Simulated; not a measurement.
# Tm3Sn4Cu4, a composed functional +U: a self-consistent calculation at fixed positions

Program: an electronic-structure code (development build), plane waves with its own PAW datasets. The cell is disordered. It was generated, and needn't be a real material.

## Input

Lengths are in Å, energies in eV and positions fractional. Keys for the starting density, mixing and convergence are left out.

```yaml
crystal:
  lattice:
    - [6.389204, -0.184074, -0.974582]
    - [1.494691, 6.125993, 0.680296]
    - [-0.445452, 0.887996, 5.812668]
  atoms:
    - { symbol: Tm, position: [0.779638, 0.545802, 0.748202] }
    - { symbol: Tm, position: [0.261495, 0.138739, 0.922905] }
    - { symbol: Sn, position: [0.381481, 0.903332, 0.587101] }
    - { symbol: Sn, position: [0.208889, 0.583951, 0.985251] }
    - { symbol: Cu, position: [0.02357, 0.871589, 0.16717] }
    - { symbol: Cu, position: [0.380919, 0.438574, 0.561293] }
    - { symbol: Cu, position: [0.969622, 0.974156, 0.540915] }
    - { symbol: Cu, position: [0.509089, 0.697371, 0.257191] }
    - { symbol: Sn, position: [0.681902, 0.083082, 0.811382] }
    - { symbol: Sn, position: [0.564218, 0.1916, 0.338856] }
    - { symbol: Tm, position: [0.951993, 0.42996, 0.319347] }
kpoints:
  mp_grid: { grid: [3, 3, 4], shift: [0.5, 0.0, 0.0] }
magnetization:
  spin_polarized: false
scf:
  occupations: { method: fermi_dirac, width: 0.147 }
hamiltonian:
  pseudopotentials: { kind: paw }
  xc: { exchange: r2scan, correlation: pbesol }
  hubbard:
    projectors: all-electron-ortho-atomic
    sites:
      - { species: Cu, l: d, u_eff: 5.95 }
      - { species: Tm, l: f, u_eff: 2.72 }
basis:
  ecutwfc: 500
```

## Result

- Free energy: -89526.8922 eV per cell, -8138.8084 eV per atom (its zero depends on the PAW datasets)
- Energy extrapolated to zero smearing: -89526.4560 eV per cell
- Valence electrons: 201
- k-points at the start of the run: 19
- Spin: not polarised

Electrons near each atom are the smooth valence density's integral over a sphere (radii in Å: Tm 1.40, Sn 1.40, Cu 1.40). The spheres may overlap, only waves up to 11 Å⁻¹ are summed, and the values aren't ionic charges.

| Atom | Electrons |
|---|---|
| Tm 1 | 21.02 |
| Tm 2 | 21.02 |
| Sn 3 | 12.54 |
| Sn 4 | 12.49 |
| Cu 5 | 18.58 |
| Cu 6 | 18.73 |
| Cu 7 | 18.66 |
| Cu 8 | 18.62 |
| Sn 9 | 12.58 |
| Sn 10 | 12.59 |
| Tm 11 | 20.93 |

Eigenvalues of the Hubbard occupation matrices (for one spin):

- Tm 1 4f: 0.37 0.99 0.99 0.99 0.99 1.00 1.00
- Tm 2 4f: 0.34 0.99 0.99 0.99 1.00 1.00 1.00
- Cu 5 3d: 0.98 0.98 0.99 0.99 0.99
- Cu 6 3d: 0.98 0.98 0.98 0.99 0.99
- Cu 7 3d: 0.97 0.98 0.99 0.99 0.99
- Cu 8 3d: 0.98 0.98 0.98 0.99 0.99
- Tm 11 4f: 0.37 0.99 0.99 0.99 1.00 1.00 1.00

Long-wave Fourier components of the smooth valence density, as its integral over the cell times exp(-iG·r), in electrons:

| h k l | d, Å | Re | Im |
|---|---|---|---|
| 1 0 0 | 6.087 | 4.33 | -8.66 |
| 0 1 0 | 5.962 | -3.24 | 2.87 |
| 0 0 1 | 5.497 | -16.2 | -2.32 |
| 1 1 0 | 4.937 | 4.41 | -4.27 |
| 1 0 -1 | 4.818 | 12.0 | -4.73 |
| 0 1 1 | 4.790 | 22.4 | 8.51 |
| 1 -1 -1 | 3.844 | -20.3 | -22.8 |
| 1 -1 0 | 3.800 | 12.0 | -15.3 |
| 1 1 1 | 3.689 | -17.9 | -13.3 |
| 1 1 -1 | 3.658 | -16.5 | 10.8 |
| 1 0 1 | 3.602 | 4.85 | -24.4 |
| 0 1 -1 | 3.561 | -7.19 | -2.49 |
| 2 0 -1 | 3.056 | -25.7 | 34.2 |
| 2 1 0 | 3.044 | 15.8 | 2.34 |

This state isn't known to be the ground state.
